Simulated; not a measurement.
# Mn4Ni8, PBE: a self-consistent calculation at fixed positions

Program: an electronic-structure code (development build), plane waves with its own PAW datasets. The cell is a known structure type with other elements put in, then strained and with its atoms displaced. It was generated, and needn't be a real material.

## Input

Lengths are in Å, energies in eV and positions fractional. Keys for the starting density, mixing and convergence are left out.

```yaml
crystal:
  lattice:
    - [4.493216, 0.078107, 0.092693]
    - [-2.178966, 3.769265, -0.039822]
    - [0.154043, 0.012521, 7.274466]
  atoms:
    - { symbol: Mn, position: [0.326702, 0.628162, 0.560529] }
    - { symbol: Mn, position: [0.676608, 0.275898, 0.054651] }
    - { symbol: Mn, position: [0.313104, 0.647386, 0.91484] }
    - { symbol: Mn, position: [0.659675, 0.346364, 0.425879] }
    - { symbol: Ni, position: [0.009835, 0.986514, 0.509692] }
    - { symbol: Ni, position: [0.02938, 0.030691, 0.98972] }
    - { symbol: Ni, position: [0.156203, 0.312871, 0.24981] }
    - { symbol: Ni, position: [0.87796, 0.228797, 0.742089] }
    - { symbol: Ni, position: [0.631132, 0.801463, 0.234669] }
    - { symbol: Ni, position: [0.853763, 0.645929, 0.731108] }
    - { symbol: Ni, position: [0.149257, 0.820411, 0.255153] }
    - { symbol: Ni, position: [0.348332, 0.220619, 0.750765] }
kpoints:
  mp_grid: { grid: [5, 5, 3], shift: [0.0, 0.0, 0.0] }
magnetization:
  spin_polarized: false
scf:
  occupations: { method: fermi_dirac }
  lower_state_search: "off"
hamiltonian:
  pseudopotentials: { kind: paw }
  xc: pbe
basis:
  ecutwfc: 420
```

## Result

- Free energy: -62306.2430 eV per cell, -5192.1869 eV per atom (its zero depends on the PAW datasets)
- Energy extrapolated to zero smearing: -62305.8499 eV per cell
- Valence electrons: 204
- k-points at the start of the run: 38
- Spin: not polarised

Electrons near each atom are the smooth valence density's integral over a sphere (radii in Å: Mn 1.40, Ni 1.38). The spheres may overlap, only waves up to 11 Å⁻¹ are summed, and the values aren't ionic charges.

| Atom | Electrons |
|---|---|
| Mn 1 | 14.91 |
| Mn 2 | 14.79 |
| Mn 3 | 14.85 |
| Mn 4 | 14.80 |
| Ni 5 | 18.68 |
| Ni 6 | 18.54 |
| Ni 7 | 18.63 |
| Ni 8 | 19.21 |
| Ni 9 | 18.39 |
| Ni 10 | 19.17 |
| Ni 11 | 18.56 |
| Ni 12 | 18.85 |

Long-wave Fourier components of the smooth valence density, as its integral over the cell times exp(-iG·r), in electrons:

| h k l | d, Å | Re | Im |
|---|---|---|---|
| 0 0 1 | 7.270 | -1.96 | 3.41 |
| 1 0 0 | 3.927 | 26.5 | -8.06 |
| 1 -1 0 | 3.808 | 19.8 | 0.84 |
| 0 1 0 | 3.807 | 6.75 | -8.78 |
| 0 0 2 | 3.635 | -28.7 | -2.46 |
| 1 0 1 | 3.511 | -7.08 | 5.08 |
| 1 -1 1 | 3.422 | 3.65 | 6.26 |
| 1 0 -1 | 3.402 | 4.62 | -6.89 |
| 0 1 1 | 3.376 | 21.4 | -16.1 |
| 0 1 -1 | 3.369 | -8.63 | 4.59 |
| 1 -1 -1 | 3.327 | -14.0 | 6.52 |
| 1 0 2 | 2.719 | 5.24 | -0.85 |
| 1 -1 2 | 2.676 | 4.27 | -1.91 |
| 0 1 2 | 2.632 | 13.6 | -3.54 |

This state isn't known to be the ground state.
